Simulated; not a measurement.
# PtCl4Sr2, HSE06: a self-consistent calculation at fixed positions

Program: an electronic-structure code (development build), plane waves with its own PAW datasets. The cell is a known structure type with other elements put in, at an estimated volume. It was generated, and needn't be a real material.

## Input

Lengths are in Å, energies in eV and positions fractional. Keys for the starting density, mixing and convergence are left out.

```yaml
crystal:
  lattice:
    - [6.992923, 0.0, 0.0]
    - [0.0, 6.992923, 0.0]
    - [0.0, 0.0, 4.112379]
  atoms:
    - { symbol: Pt, position: [0.5, 0.5, 0.5] }
    - { symbol: Cl, position: [0.737, 0.263, 0.5] }
    - { symbol: Cl, position: [0.737, 0.737, 0.5] }
    - { symbol: Cl, position: [0.263, 0.737, 0.5] }
    - { symbol: Cl, position: [0.263, 0.263, 0.5] }
    - { symbol: Sr, position: [0.0, 0.5, 0.0] }
    - { symbol: Sr, position: [0.5, 0.0, 0.0] }
kpoints:
  mp_grid: { grid: [2, 2, 3], shift: [0, 0, 0] }
magnetization:
  spin_polarized: false
scf:
  occupations: { method: methfessel_paxton, width: 0.02 }
hamiltonian:
  pseudopotentials: { kind: paw }
  xc: hse06
basis:
  ecutwfc: 420
```

## Result

The hybrid ran on the mesh above. Its free energy and density were then corrected to a 3×3×5 mesh, by adding the change that a PBE run showed between the two meshes.

- Free energy: -23949.0054 eV per cell, -3421.2865 eV per atom (its zero depends on the PAW datasets)
- Valence electrons: 66
- k-points at the start of the run: 6
- Spin: not polarised

Electrons near each atom are the smooth valence density's integral over a sphere (radii in Å: Pt 1.40, Cl 1.28, Sr 1.40). The spheres may overlap, only waves up to 11 Å⁻¹ are summed, and the values aren't ionic charges.

| Atom | Electrons |
|---|---|
| Pt 1 | 17.26 |
| Cl 2 | 6.33 |
| Cl 3 | 6.33 |
| Cl 4 | 6.33 |
| Cl 5 | 6.33 |
| Sr 6 | 7.89 |
| Sr 7 | 7.89 |

Long-wave Fourier components of the smooth valence density, as its integral over the cell times exp(-iG·r), in electrons:

| h k l | d, Å | Re | Im |
|---|---|---|---|
| 0 1 0 | 6.993 | -18.4 | 0.00 |
| 1 0 0 | 6.993 | -18.4 | 0.00 |
| 1 1 0 | 4.945 | 1.25 | 0.00 |
| 1 -1 0 | 4.945 | 1.25 | 0.00 |
| 0 0 1 | 4.112 | -21.2 | 0.00 |
| 0 1 1 | 3.545 | 13.7 | 0.00 |
| 0 1 -1 | 3.545 | 13.7 | 0.00 |
| 1 0 1 | 3.545 | 13.7 | 0.00 |
| 1 0 -1 | 3.545 | 13.7 | 0.00 |
| 0 2 0 | 3.497 | 6.49 | 0.00 |
| 2 0 0 | 3.497 | 6.49 | 0.00 |
| 1 1 1 | 3.162 | -21.2 | 0.00 |
| 1 1 -1 | 3.162 | -21.2 | 0.00 |
| 1 -1 1 | 3.162 | -21.2 | 0.00 |

This state isn't known to be the ground state.
